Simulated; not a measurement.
# HgSc3, PBE0 with spin-orbit coupling: a self-consistent calculation at fixed positions

Program: an electronic-structure code (development build), plane waves with its own PAW datasets. The cell is a known structure type with other elements put in, at an estimated volume. It was generated, and needn't be a real material.

## Input

Lengths are in Å, energies in eV and positions fractional. Keys for the starting density, mixing and convergence are left out.

```yaml
crystal:
  lattice:
    - [4.507529, 0.0, 0.0]
    - [0.0, 4.507529, 0.0]
    - [0.0, 0.0, 4.507529]
  atoms:
    - { symbol: Hg, position: [0.0, 0.0, 0.0] }
    - { symbol: Sc, position: [0.0, 0.5, 0.5] }
    - { symbol: Sc, position: [0.5, 0.0, 0.5] }
    - { symbol: Sc, position: [0.5, 0.5, 0.0] }
kpoints:
  mp_grid: { grid: [2, 2, 2], shift: [0, 0, 0] }
magnetization:
  noncollinear: true
  spin_orbit: true
scf:
  occupations: { method: fermi_dirac }
hamiltonian:
  pseudopotentials: { kind: paw_fr }
  xc: pbe0
basis:
  ecutwfc: 420
```

## Result

The hybrid ran on the mesh above. Its free energy and density were then corrected to a 4×4×4 mesh, by adding the change that a PBE run showed between the two meshes.

- Free energy: -20238.2290 eV per cell, -5059.5572 eV per atom (its zero depends on the PAW datasets)
- Valence electrons: 53
- k-points at the start of the run: 4
- Spin: spinor wavefunctions, with every site's spin moment under 0.01 μB

Electrons near each atom are the smooth valence density's integral over a sphere (radii in Å: Hg 1.40, Sc 1.40). The spheres may overlap, only waves up to 11 Å⁻¹ are summed, and the values aren't ionic charges.

| Atom | Electrons |
|---|---|
| Hg 1 | 18.71 |
| Sc 2 | 9.39 |
| Sc 3 | 9.39 |
| Sc 4 | 9.39 |

Long-wave Fourier components of the smooth valence density, as its integral over the cell times exp(-iG·r), in electrons:

| h k l | d, Å | Re | Im |
|---|---|---|---|
| 0 0 1 | 4.508 | 7.82 | 0.00 |
| 0 1 0 | 4.508 | 7.82 | 0.00 |
| 1 0 0 | 4.508 | 7.82 | 0.00 |
| 0 1 1 | 3.187 | 6.68 | 0.00 |
| 0 1 -1 | 3.187 | 6.68 | 0.00 |
| 1 0 1 | 3.187 | 6.68 | 0.00 |
| 1 0 -1 | 3.187 | 6.68 | 0.00 |
| 1 1 0 | 3.187 | 6.68 | 0.00 |
| 1 -1 0 | 3.187 | 6.68 | 0.00 |
| 1 1 1 | 2.602 | 27.1 | 0.00 |
| 1 1 -1 | 2.602 | 27.1 | 0.00 |
| 1 -1 1 | 2.602 | 27.1 | 0.00 |
| 1 -1 -1 | 2.602 | 27.1 | 0.00 |
| 0 0 2 | 2.254 | 23.3 | 0.00 |

A later search on this cell and these settings reached a state 43 meV per atom lower, so the state above isn't the ground state.
